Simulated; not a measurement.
# SnTl2As2Se6, PBE: a self-consistent calculation at fixed positions

Program: an electronic-structure code (development build), plane waves with its own PAW datasets. The cell is a known structure type with other elements put in, then strained and with its atoms displaced. It was generated, and needn't be a real material.

## Input

Lengths are in Å, energies in eV and positions fractional. Keys for the starting density, mixing and convergence are left out.

```yaml
crystal:
  lattice:
    - [6.976939, -0.067695, -0.0907]
    - [-3.547096, 6.008077, -0.006658]
    - [-0.097272, -0.064405, 7.442892]
  atoms:
    - { symbol: Sn, position: [0.978467, 0.996221, 0.007051] }
    - { symbol: Tl, position: [0.313561, 0.68934, 0.394419] }
    - { symbol: Tl, position: [0.656753, 0.336199, 0.614471] }
    - { symbol: As, position: [0.334695, 0.661735, 0.918559] }
    - { symbol: As, position: [0.662275, 0.324634, 0.059711] }
    - { symbol: Se, position: [0.194172, 0.317891, 0.750259] }
    - { symbol: Se, position: [0.649954, 0.85647, 0.776562] }
    - { symbol: Se, position: [0.149878, 0.793994, 0.780251] }
    - { symbol: Se, position: [0.760856, 0.645491, 0.231913] }
    - { symbol: Se, position: [0.319531, 0.099493, 0.230514] }
    - { symbol: Se, position: [0.86768, 0.202598, 0.21829] }
kpoints:
  mp_grid: { grid: [3, 3, 3], shift: [0.5, 0.0, 0.5] }
magnetization:
  spin_polarized: false
scf:
  occupations: { method: fermi_dirac }
  lower_state_search: "off"
hamiltonian:
  pseudopotentials: { kind: paw }
  xc: pbe
basis:
  ecutwfc: 420
```

## Result

- Free energy: -71441.1483 eV per cell, -6494.6498 eV per atom (its zero depends on the PAW datasets)
- Energy extrapolated to zero smearing: -71441.1446 eV per cell
- Valence electrons: 166
- k-points at the start of the run: 14
- Spin: not polarised

Electrons near each atom are the smooth valence density's integral over a sphere (radii in Å: Sn 1.40, Tl 1.40, As 1.40, Se 1.40). The spheres may overlap, only waves up to 11 Å⁻¹ are summed, and the values aren't ionic charges.

| Atom | Electrons |
|---|---|
| Sn 1 | 12.30 |
| Tl 2 | 11.13 |
| Tl 3 | 11.12 |
| As 4 | 14.43 |
| As 5 | 14.08 |
| Se 6 | 14.98 |
| Se 7 | 15.20 |
| Se 8 | 15.17 |
| Se 9 | 15.02 |
| Se 10 | 14.99 |
| Se 11 | 15.12 |

Long-wave Fourier components of the smooth valence density, as its integral over the cell times exp(-iG·r), in electrons:

| h k l | d, Å | Re | Im |
|---|---|---|---|
| 0 0 1 | 7.440 | 31.5 | 1.70 |
| 1 -1 0 | 6.075 | -2.30 | 0.95 |
| 0 1 0 | 5.973 | 3.17 | 1.76 |
| 1 0 0 | 5.971 | -2.62 | -1.14 |
| 1 -1 -1 | 4.738 | 29.0 | 2.23 |
| 1 0 -1 | 4.730 | -14.3 | 6.54 |
| 0 1 -1 | 4.699 | 28.5 | 3.18 |
| 1 -1 1 | 4.674 | -14.2 | 1.76 |
| 0 1 1 | 4.618 | -9.03 | -2.66 |
| 1 0 1 | 4.587 | 29.1 | 2.69 |
| 0 0 2 | 3.720 | -43.9 | -0.99 |
| 1 -2 0 | 3.488 | 20.0 | 3.27 |
| 2 -1 0 | 3.487 | 18.6 | 10.7 |
| 1 1 0 | 3.429 | 24.0 | -9.09 |

This state isn't known to be the ground state.
